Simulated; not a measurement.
# Dy4InSi4Ni2, r2SCAN: a self-consistent calculation at fixed positions

Program: an electronic-structure code (development build), plane waves with its own PAW datasets. The cell is a known structure type with other elements put in, at an estimated volume. It was generated, and needn't be a real material.

## Input

Lengths are in Å, energies in eV and positions fractional. Keys for the starting density, mixing and convergence are left out.

```yaml
crystal:
  lattice:
    - [0.0, 4.209573, 0.0]
    - [7.686577, -2.104786, 0.0]
    - [2.230732, 0.0, -6.632699]
  atoms:
    - { symbol: Dy, position: [0.40878, 0.81756, 0.38929] }
    - { symbol: Dy, position: [0.59122, 0.18244, 0.61071] }
    - { symbol: Dy, position: [0.3448, 0.6896, 0.93761] }
    - { symbol: Dy, position: [0.6552, 0.3104, 0.06239] }
    - { symbol: In, position: [0.0, 0.0, 0.0] }
    - { symbol: Si, position: [0.2033, 0.4066, 0.72985] }
    - { symbol: Si, position: [0.7967, 0.5934, 0.27015] }
    - { symbol: Si, position: [0.06439, 0.12878, 0.33834] }
    - { symbol: Si, position: [0.93561, 0.87122, 0.66166] }
    - { symbol: Ni, position: [0.21682, 0.43364, 0.3568] }
    - { symbol: Ni, position: [0.78318, 0.56636, 0.6432] }
kpoints:
  mp_grid: { grid: [5, 3, 3], shift: [0.0, 0.0, 0.5] }
magnetization:
  spin_polarized: false
scf:
  occupations: { method: fermi_dirac, width: 0.0765 }
  lower_state_search: standard
hamiltonian:
  pseudopotentials: { kind: paw }
  xc: r2scan
basis:
  ecutwfc: 500
```

## Result

- Free energy: -62320.5563 eV per cell, -5665.5051 eV per atom (its zero depends on the PAW datasets)
- Energy extrapolated to zero smearing: -62320.1436 eV per cell
- Valence electrons: 145
- k-points at the start of the run: 23
- Spin: not polarised

Electrons near each atom are the smooth valence density's integral over a sphere (radii in Å: Dy 1.40, In 1.40, Si 1.40, Ni 1.38). The spheres may overlap, only waves up to 11 Å⁻¹ are summed, and the values aren't ionic charges.

| Atom | Electrons |
|---|---|
| Dy 1 | 17.86 |
| Dy 2 | 17.86 |
| Dy 3 | 17.88 |
| Dy 4 | 17.88 |
| In 5 | 11.52 |
| Si 6 | 3.42 |
| Si 7 | 3.42 |
| Si 8 | 3.49 |
| Si 9 | 3.49 |
| Ni 10 | 17.80 |
| Ni 11 | 17.80 |

Long-wave Fourier components of the smooth valence density, as its integral over the cell times exp(-iG·r), in electrons:

| h k l | d, Å | Re | Im |
|---|---|---|---|
| 0 1 0 | 7.286 | -19.0 | 0.00 |
| 0 0 1 | 6.633 | -8.19 | 0.00 |
| 0 1 1 | 5.936 | 2.59 | 0.00 |
| 0 1 -1 | 4.273 | 9.05 | 0.00 |
| 1 -1 0 | 4.044 | -21.6 | 0.00 |
| 1 0 0 | 4.044 | -21.5 | 0.00 |
| 0 2 1 | 3.735 | 24.1 | 0.00 |
| 0 2 0 | 3.643 | -9.66 | 0.00 |
| 1 0 1 | 3.597 | -14.7 | 0.00 |
| 1 -1 -1 | 3.597 | -14.7 | 0.00 |
| 0 1 2 | 3.463 | -18.9 | 0.00 |
| 1 -1 1 | 3.325 | 27.5 | 0.00 |
| 1 0 -1 | 3.325 | 27.5 | 0.00 |
| 0 0 2 | 3.316 | 21.5 | 0.00 |

This state isn't known to be the ground state.
